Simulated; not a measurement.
# N4Be4Ca2, r2SCAN: a self-consistent calculation at fixed positions

Program: an electronic-structure code (development build), plane waves with its own PAW datasets. The cell is strained, with displaced atoms. It was generated, and needn't be a real material.

## Input

Lengths are in Å, energies in eV and positions fractional. Keys for the starting density, mixing and convergence are left out.

```yaml
crystal:
  lattice:
    - [-2.7389, 2.853395, 3.478013]
    - [2.804612, -2.779365, 3.471288]
    - [2.744846, 2.78531, -3.418167]
  atoms:
    - { symbol: "N", position: [0.324994, 0.834816, 0.161751] }
    - { symbol: "N", position: [0.851366, 0.683267, 0.522653] }
    - { symbol: "N", position: [0.649814, 0.17786, 0.861646] }
    - { symbol: "N", position: [0.200017, 0.333019, 0.521347] }
    - { symbol: Be, position: [0.896811, 0.405402, 0.285745] }
    - { symbol: Be, position: [0.389189, 0.112756, 0.481007] }
    - { symbol: Be, position: [0.115309, 0.590531, 0.727663] }
    - { symbol: Be, position: [0.613891, 0.875376, 0.490782] }
    - { symbol: Ca, position: [0.24376, 0.256649, 0.988565] }
    - { symbol: Ca, position: [0.75026, 0.759947, 0.988717] }
kpoints:
  mp_grid: { grid: [4, 4, 5], shift: [0.5, 0.0, 0.5] }
magnetization:
  spin_polarized: false
scf:
  occupations: { method: fermi_dirac }
  lower_state_search: "off"
hamiltonian:
  pseudopotentials: { kind: paw }
  xc: r2scan
basis:
  ecutwfc: 500
```

## Result

- Free energy: -5567.2566 eV per cell, -556.7257 eV per atom (its zero depends on the PAW datasets)
- Energy extrapolated to zero smearing: -5567.2566 eV per cell
- Valence electrons: 48
- k-points at the start of the run: 40
- Spin: not polarised

Electrons near each atom are the smooth valence density's integral over a sphere (radii in Å: N 1.02, Be 1.31, Ca 1.40). The spheres may overlap, only waves up to 11 Å⁻¹ are summed, and the values aren't ionic charges.

| Atom | Electrons |
|---|---|
| N 1 | 5.13 |
| N 2 | 5.11 |
| N 3 | 5.00 |
| N 4 | 5.10 |
| Be 5 | 3.73 |
| Be 6 | 4.22 |
| Be 7 | 3.98 |
| Be 8 | 3.42 |
| Ca 9 | 8.51 |
| Ca 10 | 8.50 |

Long-wave Fourier components of the smooth valence density, as the integral over the cell of the density times exp(-iG·r), in electrons:

| h k l | d, Å | Re | Im |
|---|---|---|---|
| 1 0 0 | 4.424 | -0.31 | -1.09 |
| 0 1 0 | 4.376 | 0.13 | 0.07 |
| 0 1 -1 | 4.333 | 0.29 | 0.34 |
| 1 0 -1 | 4.296 | -0.38 | 0.47 |
| 0 0 1 | 3.958 | 8.10 | 1.65 |
| 1 -1 0 | 3.951 | 8.14 | -0.51 |
| 1 1 -1 | 3.474 | 6.44 | 1.56 |
| 1 -1 1 | 2.819 | 3.26 | 2.39 |
| 1 -1 -1 | 2.774 | 2.91 | -0.95 |
| 1 1 0 | 2.648 | -14.1 | 1.73 |
| 2 0 -1 | 2.611 | -13.2 | -1.70 |
| 0 2 -1 | 2.607 | -13.1 | 1.87 |
| 1 1 -2 | 2.575 | -12.6 | 2.19 |
| 1 0 1 | 2.386 | -7.30 | 0.84 |

This state isn't known to be the ground state.
